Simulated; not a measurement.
# Ni2Ga4Nd2, PBE: a self-consistent calculation at fixed positions

Program: an electronic-structure code (development build), plane waves with its own PAW datasets. The cell is strained, with displaced atoms. It was generated, and needn't be a real material.

## Input

Lengths are in Å, energies in eV and positions fractional. Keys for the starting density, mixing and convergence are left out.

```yaml
crystal:
  lattice:
    - [4.14508, -0.0007, -0.00442]
    - [2.074006, -8.718498, -0.015534]
    - [0.004357, -0.006271, -4.093743]
  atoms:
    - { symbol: Ni, position: [0.417194, 0.16995, 0.512024] }
    - { symbol: Ni, position: [0.582896, 0.832049, 0.499283] }
    - { symbol: Ga, position: [0.002791, 0.997977, 0.502981] }
    - { symbol: Nd, position: [0.139401, 0.723692, 0.993857] }
    - { symbol: Nd, position: [0.863061, 0.278288, 0.011837] }
    - { symbol: Ga, position: [0.285358, 0.429109, 0.498505] }
    - { symbol: Ga, position: [0.705624, 0.576441, 0.506973] }
    - { symbol: Ga, position: [0.506441, 0.99258, 0.994289] }
kpoints:
  mp_grid: { grid: [5, 2, 5], shift: [0.5, 0.0, 0.0] }
magnetization:
  spin_polarized: false
scf:
  occupations: { method: fermi_dirac }
  lower_state_search: "off"
hamiltonian:
  pseudopotentials: { kind: paw }
  xc: pbe
basis:
  ecutwfc: 420
```

## Result

- Free energy: -41474.8802 eV per cell, -5184.3600 eV per atom (its zero depends on the PAW datasets)
- Energy extrapolated to zero smearing: -41474.2603 eV per cell
- Valence electrons: 116
- k-points at the start of the run: 26
- Spin: not polarised

Electrons near each atom are the smooth valence density's integral over a sphere (radii in Å: Ni 1.38, Ga 1.40, Nd 1.40). The spheres may overlap, only waves up to 11 Å⁻¹ are summed, and the values aren't ionic charges.

| Atom | Electrons |
|---|---|
| Ni 1 | 17.78 |
| Ni 2 | 17.86 |
| Ga 3 | 12.20 |
| Nd 4 | 11.65 |
| Nd 5 | 11.61 |
| Ga 6 | 12.33 |
| Ga 7 | 12.35 |
| Ga 8 | 12.22 |

Long-wave Fourier components of the smooth valence density, as its integral over the cell times exp(-iG·r), in electrons:

| h k l | d, Å | Re | Im |
|---|---|---|---|
| 0 1 0 | 8.718 | 15.2 | 1.04 |
| 0 2 0 | 4.359 | 0.08 | 1.26 |
| 0 0 1 | 4.094 | -33.8 | 1.71 |
| 1 1 0 | 4.033 | -19.3 | -0.15 |
| 1 0 0 | 4.032 | -20.3 | 0.01 |
| 0 1 1 | 3.710 | 0.63 | 0.94 |
| 0 1 -1 | 3.701 | 0.91 | -0.68 |
| 1 2 0 | 3.375 | 0.18 | -0.26 |
| 1 -1 0 | 3.374 | 0.21 | 1.16 |
| 0 2 1 | 2.989 | -7.26 | 1.28 |
| 0 2 -1 | 2.979 | -10.3 | 0.57 |
| 0 3 0 | 2.906 | -6.28 | 2.15 |
| 1 1 1 | 2.877 | 16.0 | -1.36 |
| 1 0 1 | 2.875 | 18.2 | -0.66 |

This state isn't known to be the ground state.
